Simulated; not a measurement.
# PdF3, LDA: a self-consistent calculation at fixed positions

Program: an electronic-structure code (development build), plane waves with its own PAW datasets. The cell is a known structure type with other elements put in, at an estimated volume. It was generated, and needn't be a real material.

## Input

Lengths are in Å, energies in eV and positions fractional. Keys for the starting density, mixing and convergence are left out.

```yaml
crystal:
  lattice:
    - [0.0, 2.61874298, 2.61874298]
    - [2.61874298, 0.0, 2.61874298]
    - [2.61874298, 2.61874298, 0.0]
  atoms:
    - { symbol: Pd, position: [0.0, 0.0, 0.0] }
    - { symbol: F, position: [0.5, 0.5, 0.5] }
    - { symbol: F, position: [0.25, 0.25, 0.25] }
    - { symbol: F, position: [0.75, 0.75, 0.75] }
kpoints:
  mp_grid: { grid: [6, 6, 6], shift: [0.0, 0.0, 0.0] }
magnetization:
  spin_polarized: false
scf:
  occupations: { method: gaussian, width: 0.1017 }
  lower_state_search: "off"
hamiltonian:
  pseudopotentials: { kind: paw }
  xc: lda
basis:
  ecutwfc: 420
```

## Result

- Free energy: -9219.1341 eV per cell, -2304.7835 eV per atom (its zero depends on the PAW datasets)
- Energy extrapolated to zero smearing: -9219.1150 eV per cell
- Valence electrons: 39
- k-points at the start of the run: 16
- Spin: not polarised

Electrons near each atom are the smooth valence density's integral over a sphere (radii in Å: Pd 1.40, F 0.96). The spheres may overlap, only waves up to 11 Å⁻¹ are summed, and the values aren't ionic charges.

| Atom | Electrons |
|---|---|
| Pd 1 | 16.78 |
| F 2 | 6.61 |
| F 3 | 6.59 |
| F 4 | 6.59 |

Long-wave Fourier components of the smooth valence density, as the integral over the cell of the density times exp(-iG·r), in electrons:

| h k l | d, Å | Re | Im |
|---|---|---|---|
| 0 0 1 | 3.024 | 6.03 | 0.00 |
| 0 1 0 | 3.024 | 6.03 | 0.00 |
| 1 0 0 | 3.024 | 6.03 | 0.00 |
| 1 1 1 | 3.024 | 6.03 | 0.00 |
| 0 1 1 | 2.619 | 5.35 | 0.00 |
| 1 0 1 | 2.619 | 5.35 | 0.00 |
| 1 1 0 | 2.619 | 5.35 | 0.00 |
| 0 1 -1 | 1.852 | 17.3 | 0.00 |
| 1 0 -1 | 1.852 | 17.3 | 0.00 |
| 1 1 2 | 1.852 | 17.3 | 0.00 |
| 1 2 1 | 1.852 | 17.3 | 0.00 |
| 1 -1 0 | 1.852 | 17.3 | 0.00 |
| 2 1 1 | 1.852 | 17.3 | 0.00 |
| 0 1 2 | 1.579 | 1.95 | 0.00 |

This state isn't known to be the ground state.
